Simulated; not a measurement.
# Y8Hg8, a composed functional: a self-consistent calculation at fixed positions

Program: an electronic-structure code (development build), plane waves with its own PAW datasets. The cell is disordered. It was generated, and needn't be a real material.

## Input

Lengths are in Å, energies in eV and positions fractional. Keys for the starting density, mixing and convergence are left out.

```yaml
crystal:
  lattice:
    - [7.784066, 0.226644, -0.728885]
    - [-0.392898, 6.627525, -1.062523]
    - [-1.027323, -0.691031, 8.010384]
  atoms:
    - { symbol: "Y", position: [0.622559, 0.649776, 0.019914] }
    - { symbol: "Y", position: [0.66944, 0.470525, 0.355833] }
    - { symbol: "Y", position: [0.491181, 0.794153, 0.660985] }
    - { symbol: "Y", position: [0.187254, 0.184556, 0.800335] }
    - { symbol: "Y", position: [0.115212, 0.526274, 0.493393] }
    - { symbol: "Y", position: [0.467257, 0.243491, 0.572911] }
    - { symbol: "Y", position: [0.222801, 0.750473, 0.908091] }
    - { symbol: "Y", position: [0.858978, 0.467178, 0.750525] }
    - { symbol: Hg, position: [0.917868, 0.217165, 0.195906] }
    - { symbol: Hg, position: [0.861995, 0.920905, 0.712009] }
    - { symbol: Hg, position: [0.178399, 0.928626, 0.429277] }
    - { symbol: Hg, position: [0.679736, 0.210839, 0.917077] }
    - { symbol: Hg, position: [0.97516, 0.836184, 0.122787] }
    - { symbol: Hg, position: [0.459163, 0.831225, 0.305813] }
    - { symbol: Hg, position: [0.82497, 0.879112, 0.380269] }
    - { symbol: Hg, position: [0.425373, 0.122053, 0.14358] }
kpoints:
  mp_grid: { grid: [3, 3, 3], shift: [0.5, 0.5, 0.5] }
magnetization:
  spin_polarized: false
scf:
  occupations: { method: fermi_dirac }
  lower_state_search: "off"
hamiltonian:
  pseudopotentials: { kind: paw }
  xc: { exchange: r2scan, correlation: pbesol }
basis:
  ecutwfc: 500
```

## Result

- Free energy: -141664.5359 eV per cell, -8854.0335 eV per atom (its zero depends on the PAW datasets)
- Energy extrapolated to zero smearing: -141664.3225 eV per cell
- Valence electrons: 248
- k-points at the start of the run: 14
- Spin: not polarised

Electrons near each atom are the smooth valence density's integral over a sphere (radii in Å: Y 1.40, Hg 1.40). The spheres may overlap, only waves up to 11 Å⁻¹ are summed, and the values aren't ionic charges.

| Atom | Electrons |
|---|---|
| Y 1 | 9.02 |
| Y 2 | 9.01 |
| Y 3 | 9.02 |
| Y 4 | 8.90 |
| Y 5 | 8.93 |
| Y 6 | 8.99 |
| Y 7 | 9.01 |
| Y 8 | 9.01 |
| Hg 9 | 18.83 |
| Hg 10 | 18.82 |
| Hg 11 | 18.96 |
| Hg 12 | 18.85 |
| Hg 13 | 18.98 |
| Hg 14 | 18.97 |
| Hg 15 | 18.91 |
| Hg 16 | 18.78 |

Long-wave Fourier components of the smooth valence density, as its integral over the cell times exp(-iG·r), in electrons:

| h k l | d, Å | Re | Im |
|---|---|---|---|
| 0 0 1 | 7.670 | -2.65 | -28.4 |
| 1 0 0 | 7.610 | 8.45 | 24.9 |
| 0 1 0 | 6.523 | 58.1 | 18.1 |
| 1 0 -1 | 6.159 | 0.16 | 11.7 |
| 0 1 -1 | 5.696 | -14.4 | -4.04 |
| 1 -1 0 | 5.133 | -0.32 | -18.1 |
| 1 0 1 | 4.870 | -7.94 | 15.6 |
| 1 1 -1 | 4.822 | 27.3 | 6.33 |
| 1 1 0 | 4.790 | 15.5 | 4.66 |
| 0 1 1 | 4.464 | 7.99 | -43.5 |
| 1 -1 1 | 4.337 | -18.1 | -5.53 |
| 1 -1 -1 | 4.199 | -8.37 | -8.67 |
| 0 0 2 | 3.835 | -18.2 | 7.15 |
| 2 0 0 | 3.805 | 11.6 | 24.2 |

This state isn't known to be the ground state.
